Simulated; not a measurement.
# Ga2Co6Y6Be4Li4P4, a composed functional: a self-consistent calculation at fixed positions

Program: an electronic-structure code (development build), plane waves with its own PAW datasets. The cell is a stack of two films. It was generated, and needn't be a real material.

## Input

Lengths are in Å, energies in eV and positions fractional. Keys for the starting density, mixing and convergence are left out.

```yaml
crystal:
  lattice:
    - [3.764982, -0.016888, -0.016362]
    - [0.975659, 5.631048, 0.011904]
    - [-0.088286, 0.061012, 21.157543]
  atoms:
    - { symbol: Ga, position: [0.663436, 0.995021, 0.500076] }
    - { symbol: Ga, position: [0.658466, 0.015234, 0.193338] }
    - { symbol: Co, position: [0.375013, 0.619945, 0.347062] }
    - { symbol: Co, position: [0.972973, 0.395648, 0.04519] }
    - { symbol: "Y", position: [0.668683, 0.992396, 0.344943] }
    - { symbol: "Y", position: [0.636199, 0.000747, 0.045913] }
    - { symbol: Co, position: [0.211951, 0.8608, 0.448072] }
    - { symbol: Co, position: [0.126662, 0.134798, 0.143646] }
    - { symbol: Co, position: [0.089954, 0.146155, 0.550486] }
    - { symbol: Co, position: [0.228316, 0.847449, 0.249179] }
    - { symbol: "Y", position: [0.958233, 0.413635, 0.436243] }
    - { symbol: "Y", position: [0.391087, 0.579764, 0.132621] }
    - { symbol: "Y", position: [0.362668, 0.587214, 0.564396] }
    - { symbol: "Y", position: [0.937293, 0.425671, 0.262247] }
    - { symbol: Be, position: [0.049348, 0.152328, 0.676789] }
    - { symbol: Be, position: [0.085749, 0.149471, 0.859379] }
    - { symbol: Be, position: [0.548232, 0.17293, 0.768701] }
    - { symbol: Be, position: [0.555845, 0.152645, 0.948842] }
    - { symbol: Li, position: [0.079209, 0.825132, 0.764732] }
    - { symbol: Li, position: [0.084324, 0.823444, 0.943118] }
    - { symbol: Li, position: [0.560052, 0.501032, 0.676778] }
    - { symbol: Li, position: [0.556189, 0.510141, 0.851813] }
    - { symbol: P, position: [0.097262, 0.382416, 0.764424] }
    - { symbol: P, position: [0.088942, 0.347184, 0.940612] }
    - { symbol: P, position: [0.547294, 0.92573, 0.682382] }
    - { symbol: P, position: [0.559842, 0.944465, 0.852875] }
kpoints:
  mp_grid: { grid: [5, 3, 1], shift: [0.0, 0.5, 0.0] }
magnetization:
  spin_polarized: false
scf:
  occupations: { method: cold, width: 0.0238 }
  lower_state_search: "off"
hamiltonian:
  pseudopotentials: { kind: paw }
  xc: { exchange: { rpw86: 0.2, b88: 0.8 }, correlation: pbe }
basis:
  ecutwfc: 420
```

## Result

- Free energy: -65863.6950 eV per cell, -2533.2190 eV per atom (its zero depends on the PAW datasets)
- Energy extrapolated to zero smearing: -65863.6951 eV per cell
- Valence electrons: 234
- k-points at the start of the run: 8
- Spin: not polarised

Electrons near each atom are the smooth valence density's integral over a sphere (radii in Å: Ga 1.40, Co 1.39, Y 1.40, Be 1.31, Li 1.40, P 1.39). The spheres may overlap, only waves up to 11 Å⁻¹ are summed, and the values aren't ionic charges.

| Atom | Electrons |
|---|---|
| Ga 1 | 12.46 |
| Ga 2 | 12.48 |
| Co 3 | 16.71 |
| Co 4 | 16.62 |
| Y 5 | 9.01 |
| Y 6 | 9.08 |
| Co 7 | 16.77 |
| Co 8 | 16.84 |
| Co 9 | 16.61 |
| Co 10 | 16.76 |
| Y 11 | 8.90 |
| Y 12 | 8.92 |
| Y 13 | 8.83 |
| Y 14 | 8.93 |
| Be 15 | 1.91 |
| Be 16 | 2.37 |
| Be 17 | 2.35 |
| Be 18 | 2.43 |
| Li 19 | 2.84 |
| Li 20 | 2.70 |
| Li 21 | 2.87 |
| Li 22 | 2.73 |
| P 23 | 4.75 |
| P 24 | 4.84 |
| P 25 | 4.55 |
| P 26 | 4.76 |

Long-wave Fourier components of the smooth valence density, as its integral over the cell times exp(-iG·r), in electrons:

| h k l | d, Å | Re | Im |
|---|---|---|---|
| 0 0 1 | 21.157 | -20.6 | -61.8 |
| 0 0 2 | 10.578 | 14.8 | -12.7 |
| 0 0 3 | 7.052 | -24.4 | -6.56 |
| 0 1 0 | 5.635 | 27.7 | -1.09 |
| 0 1 1 | 5.453 | 1.51 | -31.5 |
| 0 1 -1 | 5.438 | -26.0 | -12.2 |
| 0 0 4 | 5.289 | 14.5 | -11.4 |
| 0 1 2 | 4.985 | -27.2 | -29.6 |
| 0 1 -2 | 4.962 | 31.0 | -6.74 |
| 0 1 3 | 4.415 | -39.8 | 22.6 |
| 0 1 -3 | 4.390 | -34.6 | -0.20 |
| 0 0 5 | 4.231 | -5.81 | 3.24 |
| 0 1 4 | 3.868 | 5.41 | 24.7 |
| 0 1 -4 | 3.846 | 27.6 | -20.0 |

This state isn't known to be the ground state.
